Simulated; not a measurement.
# Hg2Ce2Cs2Se6, PBE: a self-consistent calculation at fixed positions

Program: an electronic-structure code (development build), plane waves with its own PAW datasets. The cell is strained, with displaced atoms. It was generated, and needn't be a real material.

## Input

Lengths are in Å, energies in eV and positions fractional. Keys for the starting density, mixing and convergence are left out.

```yaml
crystal:
  lattice:
    - [4.298906, 0.05304, 0.191957]
    - [2.053817, -7.77046, -0.083101]
    - [-0.496877, -0.257084, -11.080048]
  atoms:
    - { symbol: Hg, position: [0.461157, 0.082257, 0.753634] }
    - { symbol: Hg, position: [0.549465, 0.909997, 0.248834] }
    - { symbol: Ce, position: [0.997804, 0.002065, 0.999132] }
    - { symbol: Ce, position: [0.989901, 0.999033, 0.502312] }
    - { symbol: Cs, position: [0.738987, 0.520123, 0.74914] }
    - { symbol: Cs, position: [0.253926, 0.485079, 0.247775] }
    - { symbol: Se, position: [0.362573, 0.246993, 0.944273] }
    - { symbol: Se, position: [0.617837, 0.750964, 0.450855] }
    - { symbol: Se, position: [0.637026, 0.743737, 0.055461] }
    - { symbol: Se, position: [0.369856, 0.256533, 0.550198] }
    - { symbol: Se, position: [0.064831, 0.871221, 0.748357] }
    - { symbol: Se, position: [0.935602, 0.131469, 0.250508] }
kpoints:
  mp_grid: { grid: [4, 3, 2], shift: [0.0, 0.5, 0.5] }
magnetization:
  spin_polarized: false
scf:
  occupations: { method: fermi_dirac }
  lower_state_search: "off"
hamiltonian:
  pseudopotentials: { kind: paw }
  xc: pbe
basis:
  ecutwfc: 420
```

## Result

- Free energy: -84948.0197 eV per cell, -7079.0016 eV per atom (its zero depends on the PAW datasets)
- Energy extrapolated to zero smearing: -84947.7032 eV per cell
- Valence electrons: 178
- k-points at the start of the run: 12
- Spin: not polarised

Electrons near each atom are the smooth valence density's integral over a sphere (radii in Å: Hg 1.40, Ce 1.40, Cs 1.40, Se 1.40). The spheres may overlap, only waves up to 11 Å⁻¹ are summed, and the values aren't ionic charges.

| Atom | Electrons |
|---|---|
| Hg 1 | 18.73 |
| Hg 2 | 18.71 |
| Ce 3 | 9.31 |
| Ce 4 | 9.32 |
| Cs 5 | 6.69 |
| Cs 6 | 6.69 |
| Se 7 | 15.11 |
| Se 8 | 15.12 |
| Se 9 | 15.08 |
| Se 10 | 15.07 |
| Se 11 | 15.12 |
| Se 12 | 15.08 |

Long-wave Fourier components of the smooth valence density, as its integral over the cell times exp(-iG·r), in electrons:

| h k l | d, Å | Re | Im |
|---|---|---|---|
| 0 0 1 | 11.039 | 0.05 | 0.33 |
| 0 1 0 | 7.789 | 56.8 | 0.76 |
| 0 1 1 | 6.502 | 15.0 | 0.49 |
| 0 1 -1 | 6.235 | -13.9 | -1.32 |
| 0 0 2 | 5.519 | -12.8 | -0.20 |
| 0 1 2 | 4.601 | -18.2 | 0.65 |
| 0 1 -2 | 4.412 | -23.0 | -1.83 |
| 1 0 0 | 4.155 | -27.6 | 0.76 |
| 1 1 0 | 4.109 | -30.0 | -0.34 |
| 1 0 -1 | 4.020 | -20.1 | 0.41 |
| 1 1 -1 | 3.946 | 18.3 | -0.64 |
| 0 2 0 | 3.895 | -16.2 | 0.04 |
| 1 0 1 | 3.769 | 21.9 | 0.01 |
| 1 1 1 | 3.762 | -21.8 | -0.58 |

This state isn't known to be the ground state.
